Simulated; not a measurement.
# CsH, PBE: a self-consistent calculation at fixed positions

Program: an electronic-structure code (development build), plane waves with its own PAW datasets. The cell matches entry 9008622 of the Crystallography Open Database, at 0.984 times its volume per atom.

## Input

Lengths are in Å, energies in eV and positions fractional. Keys for the starting density, mixing and convergence are left out.

```yaml
crystal:
  lattice:
    - [0.0, 3.17060758, 3.17060758]
    - [3.17060758, 0.0, 3.17060758]
    - [3.17060758, 3.17060758, 0.0]
  atoms:
    - { symbol: Cs, position: [0.0, 0.0, 0.0], spin: 0.5 }
    - { symbol: H, position: [0.5, 0.5, 0.5], spin: 0.5 }
kpoints:
  mp_grid: { grid: [5, 5, 5], shift: [0.0, 0.0, 0.0] }
magnetization:
  spin_polarized: true
scf:
  occupations: { method: fermi_dirac, width: 0.0597 }
hamiltonian:
  pseudopotentials: { kind: paw }
  xc: pbe
basis:
  ecutwfc: 420
total_charge: 1.0
```

## Result

- Free energy: -5690.0339 eV per cell, -2845.0169 eV per atom (its zero depends on the PAW datasets)
- Energy extrapolated to zero smearing: -5690.0339 eV per cell
- Valence electrons: 9
- k-points at the start of the run: 10
- Spin: collinear
- Total spin moment of the cell: about 1.0 μB

Electrons near each atom are the smooth valence density's integral over a sphere (radii in Å: Cs 1.40, H 0.66). The spheres may overlap, only waves up to 11 Å⁻¹ are summed, and the values aren't ionic charges. The spin moments are the program's own, from other spheres that don't overlap.

| Atom | Electrons | Spin moment, μB |
|---|---|---|
| Cs 1 | 6.58 | 0.05 |
| H 2 | 0.44 | 0.88 |

Long-wave Fourier components of the smooth valence density, as its integral over the cell times exp(-iG·r), in electrons:

| h k l | d, Å | Re | Im |
|---|---|---|---|
| 0 1 0 | 3.661 | 3.51 | 0.00 |
| 1 0 0 | 3.661 | 3.51 | 0.00 |
| 1 1 1 | 3.661 | 3.51 | 0.00 |
| 0 0 1 | 3.661 | 3.51 | 0.00 |
| 0 1 1 | 3.171 | 3.94 | 0.00 |
| 1 0 1 | 3.171 | 3.94 | 0.00 |
| 1 1 0 | 3.171 | 3.94 | 0.00 |
| 1 1 2 | 2.242 | 1.60 | 0.00 |
| 1 2 1 | 2.242 | 1.60 | 0.00 |
| 1 -1 0 | 2.242 | 1.60 | 0.00 |
| 2 1 1 | 2.242 | 1.60 | 0.00 |
| 0 1 -1 | 2.242 | 1.60 | 0.00 |
| 1 0 -1 | 2.242 | 1.60 | 0.00 |
| 0 2 1 | 1.912 | 0.08 | 0.00 |

This state isn't known to be the ground state.
